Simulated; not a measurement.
# Li2O8P2Ni2, PBE: a self-consistent calculation at fixed positions

Program: an electronic-structure code (development build), plane waves with its own PAW datasets. The cell is strained, with displaced atoms. It was generated, and needn't be a real material.

## Input

Lengths are in Å, energies in eV and positions fractional. Keys for the starting density, mixing and convergence are left out.

```yaml
crystal:
  lattice:
    - [2.635178, 3.976689, -0.003781]
    - [2.627055, -3.971334, -0.017209]
    - [0.023991, -0.010118, -6.028882]
  atoms:
    - { symbol: Li, position: [0.687499, 0.337902, 0.754535] }
    - { symbol: Li, position: [0.322112, 0.684714, 0.25056] }
    - { symbol: O, position: [0.252079, 0.753934, 0.953723] }
    - { symbol: O, position: [0.743177, 0.238986, 0.458399] }
    - { symbol: O, position: [0.743014, 0.245171, 0.048123] }
    - { symbol: O, position: [0.258128, 0.756642, 0.545354] }
    - { symbol: P, position: [0.356898, 0.651785, 0.760151] }
    - { symbol: P, position: [0.669706, 0.356809, 0.244831] }
    - { symbol: O, position: [0.698535, 0.766664, 0.745408] }
    - { symbol: O, position: [0.311867, 0.235297, 0.241483] }
    - { symbol: O, position: [0.759213, 0.691202, 0.254111] }
    - { symbol: O, position: [0.235268, 0.301059, 0.758333] }
    - { symbol: Ni, position: [0.008331, 0.001044, 0.998447] }
    - { symbol: Ni, position: [0.002537, 0.004883, 0.501006] }
kpoints:
  mp_grid: { grid: [4, 4, 3], shift: [0.0, 0.0, 0.5] }
magnetization:
  spin_polarized: true
scf:
  occupations: { method: fermi_dirac }
  lower_state_search: standard
hamiltonian:
  pseudopotentials: { kind: paw }
  xc: pbe
basis:
  ecutwfc: 420
```

## Result

- Free energy: -18143.9045 eV per cell, -1295.9932 eV per atom (its zero depends on the PAW datasets)
- Energy extrapolated to zero smearing: -18143.9039 eV per cell
- Valence electrons: 100
- k-points at the start of the run: 26
- Spin: collinear
- Total spin moment of the cell: about 0.0 μB

Electrons near each atom are the smooth valence density's integral over a sphere (radii in Å: Li 1.40, O 0.95, P 1.39, Ni 1.38). The spheres may overlap, only waves up to 11 Å⁻¹ are summed, and the values aren't ionic charges. The spin moments are the program's own, from other spheres that don't overlap.

| Atom | Electrons | Spin moment, μB |
|---|---|---|
| Li 1 | 3.72 | 0.00 |
| Li 2 | 3.70 | 0.00 |
| O 3 | 6.08 | -0.03 |
| O 4 | 5.99 | 0.03 |
| O 5 | 6.10 | -0.03 |
| O 6 | 5.96 | 0.03 |
| P 7 | 10.75 | 0.00 |
| P 8 | 11.04 | 0.00 |
| O 9 | 5.98 | 0.00 |
| O 10 | 5.91 | -0.01 |
| O 11 | 6.00 | 0.00 |
| O 12 | 5.95 | -0.01 |
| Ni 13 | 17.69 | -1.57 |
| Ni 14 | 17.63 | 1.57 |

Long-wave Fourier components of the smooth valence density, as its integral over the cell times exp(-iG·r), in electrons:

| h k l | d, Å | Re | Im |
|---|---|---|---|
| 0 0 1 | 6.029 | 0.57 | 0.30 |
| 1 0 0 | 4.392 | 22.1 | -0.65 |
| 0 1 0 | 4.383 | 23.7 | -0.44 |
| 1 -1 0 | 3.974 | 23.5 | -0.75 |
| 0 1 1 | 3.560 | -6.35 | -0.08 |
| 1 0 1 | 3.558 | 5.94 | -0.75 |
| 1 0 -1 | 3.542 | -5.94 | -1.88 |
| 0 1 -1 | 3.531 | 5.44 | -0.70 |
| 1 -1 -1 | 3.323 | 8.69 | -1.77 |
| 1 -1 1 | 3.313 | -8.25 | -0.54 |
| 0 0 2 | 3.014 | 17.5 | -0.01 |
| 1 1 0 | 2.631 | 31.4 | -1.75 |
| 0 1 2 | 2.494 | 29.2 | -0.85 |
| 1 0 2 | 2.491 | 29.0 | -0.69 |

This state isn't known to be the ground state.
